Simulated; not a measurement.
# Cu2F4, a composed functional: a self-consistent calculation at fixed positions

Program: an electronic-structure code (development build), plane waves with its own PAW datasets. The cell is strained, with displaced atoms. It was generated, and needn't be a real material.

## Input

Lengths are in Å, energies in eV and positions fractional. Keys for the starting density, mixing and convergence are left out.

```yaml
crystal:
  lattice:
    - [3.496636, -0.087846, 0.097316]
    - [-0.121296, 4.418153, 0.153029]
    - [0.704102, 0.139463, 4.634469]
  atoms:
    - { symbol: Cu, position: [0.983591, 0.982134, 0.012885], spin: 1.0 }
    - { symbol: Cu, position: [0.407202, 0.507703, 0.467272], spin: -1.0 }
    - { symbol: F, position: [0.936372, 0.330268, 0.33557] }
    - { symbol: F, position: [0.586343, 0.781368, 0.217014] }
    - { symbol: F, position: [0.00204, 0.711755, 0.715233] }
    - { symbol: F, position: [0.456058, 0.148827, 0.783279] }
kpoints:
  mp_grid: { grid: [5, 4, 4], shift: [0, 0, 0] }
magnetization:
  spin_polarized: true
scf:
  occupations: { method: fermi_dirac, width: 0.0312 }
hamiltonian:
  pseudopotentials: { kind: paw }
  xc: { exchange: pbe, correlation: pbe, exx: { coeff: 0.234 } }
basis:
  ecutwfc: 420
```

## Result

- Free energy: -16479.4799 eV per cell, -2746.5800 eV per atom (its zero depends on the PAW datasets)
- Energy extrapolated to zero smearing: -16479.4799 eV per cell
- Valence electrons: 66
- k-points at the start of the run: 42
- Spin: collinear
- Total spin moment of the cell: about 0.0 μB

Electrons near each atom are the smooth valence density's integral over a sphere (radii in Å: Cu 1.40, F 0.96). The spheres may overlap, only waves up to 11 Å⁻¹ are summed, and the values aren't ionic charges. The spin moments are the program's own, from other spheres that don't overlap.

| Atom | Electrons | Spin moment, μB |
|---|---|---|
| Cu 1 | 19.17 | 0.77 |
| Cu 2 | 19.33 | -0.77 |
| F 3 | 6.75 | -0.01 |
| F 4 | 6.97 | -0.01 |
| F 5 | 6.76 | 0.04 |
| F 6 | 6.74 | 0.02 |

Long-wave Fourier components of the smooth valence density, as its integral over the cell times exp(-iG·r), in electrons:

| h k l | d, Å | Re | Im |
|---|---|---|---|
| 0 0 1 | 4.604 | -1.74 | -3.85 |
| 0 1 0 | 4.406 | 0.34 | 4.32 |
| 1 0 0 | 3.437 | 3.05 | -3.12 |
| 0 1 1 | 3.301 | 32.5 | 7.68 |
| 0 1 -1 | 3.077 | 30.6 | -2.59 |
| 1 0 1 | 3.029 | 24.8 | 10.1 |
| 1 -1 0 | 2.797 | 19.6 | 6.26 |
| 1 1 0 | 2.631 | 15.7 | 9.02 |
| 1 0 -1 | 2.543 | 14.6 | 6.18 |
| 1 -1 1 | 2.507 | 22.8 | -12.8 |
| 1 1 1 | 2.485 | -12.9 | -6.88 |
| 0 0 2 | 2.302 | 9.18 | 5.13 |
| 1 -1 -1 | 2.289 | -12.0 | -3.67 |
| 0 2 0 | 2.203 | 12.5 | 0.72 |

This state isn't known to be the ground state.
